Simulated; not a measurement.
# TbO2, r2SCAN: a self-consistent calculation at fixed positions

Program: an electronic-structure code (development build), plane waves with its own PAW datasets. The cell is a known structure type with other elements put in, at an estimated volume. It was generated, and needn't be a real material.

## Input

Lengths are in Å, energies in eV and positions fractional. Keys for the starting density, mixing and convergence are left out.

```yaml
crystal:
  lattice:
    - [0.0, 2.5979199, 2.5979199]
    - [2.5979199, 0.0, 2.5979199]
    - [2.5979199, 2.5979199, 0.0]
  atoms:
    - { symbol: Tb, position: [0.0, 0.0, 0.0], spin: 7.0 }
    - { symbol: O, position: [0.25, 0.25, 0.25] }
    - { symbol: O, position: [0.75, 0.75, 0.75] }
kpoints:
  mp_grid: { grid: [6, 6, 6], shift: [0.0, 0.0, 0.0] }
magnetization:
  spin_polarized: true
scf:
  occupations: { method: fermi_dirac, width: 0.0299 }
hamiltonian:
  pseudopotentials: { kind: paw }
  xc: r2scan
basis:
  ecutwfc: 500
```

## Result

- Free energy: -11098.9895 eV per cell, -3699.6632 eV per atom (its zero depends on the PAW datasets)
- Energy extrapolated to zero smearing: -11098.9895 eV per cell
- Valence electrons: 31
- k-points at the start of the run: 16
- Spin: collinear
- Total spin moment of the cell: about 7.0 μB

Electrons near each atom are the smooth valence density's integral over a sphere (radii in Å: Tb 1.40, O 0.95). The spheres may overlap, only waves up to 11 Å⁻¹ are summed, and the values aren't ionic charges. The spin moments are the program's own, from other spheres that don't overlap.

| Atom | Electrons | Spin moment, μB |
|---|---|---|
| Tb 1 | 16.89 | 6.42 |
| O 2 | 5.78 | 0.26 |
| O 3 | 5.78 | 0.26 |

Long-wave Fourier components of the smooth valence density, as its integral over the cell times exp(-iG·r), in electrons:

| h k l | d, Å | Re | Im |
|---|---|---|---|
| 0 0 1 | 3.000 | 11.4 | 0.00 |
| 0 1 0 | 3.000 | 11.4 | 0.00 |
| 1 0 0 | 3.000 | 11.4 | 0.00 |
| 1 1 1 | 3.000 | 11.4 | 0.00 |
| 0 1 1 | 2.598 | 1.82 | 0.00 |
| 1 0 1 | 2.598 | 1.82 | 0.00 |
| 1 1 0 | 2.598 | 1.82 | 0.00 |
| 0 1 -1 | 1.837 | 11.9 | 0.00 |
| 1 0 -1 | 1.837 | 11.9 | 0.00 |
| 1 1 2 | 1.837 | 11.9 | 0.00 |
| 1 2 1 | 1.837 | 11.9 | 0.00 |
| 1 -1 0 | 1.837 | 11.9 | 0.00 |
| 2 1 1 | 1.837 | 11.9 | 0.00 |
| 0 1 2 | 1.567 | 4.91 | 0.00 |

This state isn't known to be the ground state. An open f shell has many self-consistent states, and a run often ends in a higher one.
